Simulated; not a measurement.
# Cu2W2O8, a composed functional +U: a self-consistent calculation at fixed positions

Program: an electronic-structure code (development build), plane waves with its own PAW datasets. The cell matches entry 2101692 of the Crystallography Open Database, at 1.012 times its volume per atom.

## Input

Lengths are in Å, energies in eV and positions fractional. Keys for the starting density, mixing and convergence are left out.

```yaml
crystal:
  lattice:
    - [4.72912334, 0.0, 0.0]
    - [-0.73611984, 5.82313597, 0.0]
    - [-0.21465936, 0.11496632, 4.89919798]
  atoms:
    - { symbol: Cu, position: [0.5065, 0.6608, 0.2555], spin: 1.0 }
    - { symbol: Cu, position: [0.4935, 0.3392, 0.7445], spin: -1.0 }
    - { symbol: W, position: [0.9775, 0.1729, 0.2447], spin: 1.0 }
    - { symbol: W, position: [0.0225, 0.8271, 0.7553], spin: -1.0 }
    - { symbol: O, position: [0.2635, 0.3802, 0.4015] }
    - { symbol: O, position: [0.7365, 0.6198, 0.5985] }
    - { symbol: O, position: [0.2175, 0.909, 0.4465] }
    - { symbol: O, position: [0.7825, 0.091, 0.5535] }
    - { symbol: O, position: [0.7527, 0.3567, 0.0745] }
    - { symbol: O, position: [0.2473, 0.6433, 0.9255] }
    - { symbol: O, position: [0.7845, 0.8778, 0.0729] }
    - { symbol: O, position: [0.2155, 0.1222, 0.9271] }
kpoints:
  mp_grid: { grid: [4, 3, 4], shift: [0.0, 0.5, 0.0] }
magnetization:
  spin_polarized: true
scf:
  occupations: { method: fermi_dirac, width: 0.037 }
hamiltonian:
  pseudopotentials: { kind: paw }
  xc: { exchange: slater, correlation: vwn5 }
  hubbard:
    projectors: all-electron-ortho-atomic
    sites:
      - { species: Cu, l: d, u_eff: 6.88 }
      - { species: W, l: d, u_eff: 2.05 }
basis:
  ecutwfc: 420
```

## Result

- Free energy: -37807.9647 eV per cell, -3150.6637 eV per atom (its zero depends on the PAW datasets)
- Energy extrapolated to zero smearing: -37807.9647 eV per cell
- Valence electrons: 114
- k-points at the start of the run: 26
- Spin: collinear
- Total spin moment of the cell: about 0.0 μB

Electrons near each atom are the smooth valence density's integral over a sphere (radii in Å: Cu 1.40, W 1.40, O 0.95). The spheres may overlap, only waves up to 11 Å⁻¹ are summed, and the values aren't ionic charges. The spin moments are the program's own, from other spheres that don't overlap.

| Atom | Electrons | Spin moment, μB |
|---|---|---|
| Cu 1 | 18.79 | 0.67 |
| Cu 2 | 18.79 | -0.67 |
| W 3 | 13.57 | 0.00 |
| W 4 | 13.57 | 0.00 |
| O 5 | 5.73 | -0.01 |
| O 6 | 5.73 | 0.01 |
| O 7 | 5.73 | 0.00 |
| O 8 | 5.73 | 0.00 |
| O 9 | 5.74 | -0.04 |
| O 10 | 5.74 | 0.04 |
| O 11 | 5.75 | 0.05 |
| O 12 | 5.75 | -0.05 |

Long-wave Fourier components of the smooth valence density, as its integral over the cell times exp(-iG·r), in electrons:

| h k l | d, Å | Re | Im |
|---|---|---|---|
| 0 1 0 | 5.822 | -5.62 | 0.00 |
| 0 0 1 | 4.899 | -0.17 | 0.00 |
| 1 0 0 | 4.688 | -9.47 | 0.00 |
| 1 -1 0 | 3.896 | 28.1 | 0.00 |
| 0 1 1 | 3.792 | 8.18 | 0.00 |
| 0 1 -1 | 3.706 | -8.75 | 0.00 |
| 1 0 -1 | 3.458 | -1.01 | 0.00 |
| 1 1 0 | 3.448 | 27.7 | 0.00 |
| 1 0 1 | 3.321 | 5.65 | 0.00 |
| 1 -1 -1 | 3.125 | -40.9 | 0.00 |
| 1 -1 1 | 2.978 | 34.9 | 0.00 |
| 0 2 0 | 2.911 | -17.7 | 0.00 |
| 1 1 -1 | 2.841 | 32.8 | 0.00 |
| 1 1 1 | 2.799 | -31.9 | 0.00 |

This state isn't known to be the ground state.
